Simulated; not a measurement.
# AlLiB, a composed functional: a self-consistent calculation at fixed positions

Program: an electronic-structure code (development build), plane waves with its own PAW datasets. The cell is a known structure type with other elements put in, then strained and with its atoms displaced. It was generated, and needn't be a real material.

## Input

Lengths are in Å, energies in eV and positions fractional. Keys for the starting density, mixing and convergence are left out.

```yaml
crystal:
  lattice:
    - [-0.023517, 2.687961, 2.651843]
    - [2.672975, 0.014297, 2.614029]
    - [2.709163, 2.686335, -0.021892]
  atoms:
    - { symbol: Al, position: [0.005075, 0.008494, 0.99815] }
    - { symbol: Li, position: [0.487768, 0.5145, 0.495128] }
    - { symbol: B, position: [0.249869, 0.244068, 0.253389] }
kpoints:
  mp_grid: { grid: [6, 6, 6], shift: [0.0, 0.0, 0.0] }
magnetization:
  spin_polarized: false
scf:
  occupations: { method: fermi_dirac, width: 0.0788 }
  lower_state_search: "off"
hamiltonian:
  pseudopotentials: { kind: paw }
  xc: { exchange: { b88: 0.38, rpbe: 0.62 }, correlation: lyp }
basis:
  ecutwfc: 420
```

## Result

- Free energy: -902.7314 eV per cell, -300.9105 eV per atom (its zero depends on the PAW datasets)
- Energy extrapolated to zero smearing: -902.7178 eV per cell
- Valence electrons: 9
- k-points at the start of the run: 112
- Spin: not polarised

Electrons near each atom are the smooth valence density's integral over a sphere (radii in Å: Al 1.40, Li 1.40, B 1.15). The spheres may overlap, only waves up to 11 Å⁻¹ are summed, and the values aren't ionic charges.

| Atom | Electrons |
|---|---|
| Al 1 | 2.21 |
| Li 2 | 3.23 |
| B 3 | 2.72 |

Long-wave Fourier components of the smooth valence density, as its integral over the cell times exp(-iG·r), in electrons:

| h k l | d, Å | Re | Im |
|---|---|---|---|
| 1 0 0 | 3.113 | -1.34 | -1.75 |
| 0 0 1 | 3.111 | -1.38 | -1.62 |
| 1 1 1 | 3.077 | -1.40 | 1.45 |
| 0 1 0 | 3.055 | -1.30 | -1.37 |
| 0 1 1 | 2.702 | 0.89 | -0.14 |
| 1 0 1 | 2.680 | 0.87 | 0.21 |
| 1 1 0 | 2.643 | 0.88 | -0.10 |
| 1 0 -1 | 1.911 | 1.67 | 0.08 |
| 1 1 2 | 1.907 | 1.62 | 0.08 |
| 1 -1 0 | 1.898 | 1.64 | 0.22 |
| 2 1 1 | 1.888 | 1.62 | 0.15 |
| 0 1 -1 | 1.876 | 1.61 | -0.14 |
| 1 2 1 | 1.869 | 1.58 | -0.07 |
| 0 1 2 | 1.636 | -1.48 | 0.10 |

This state isn't known to be the ground state.
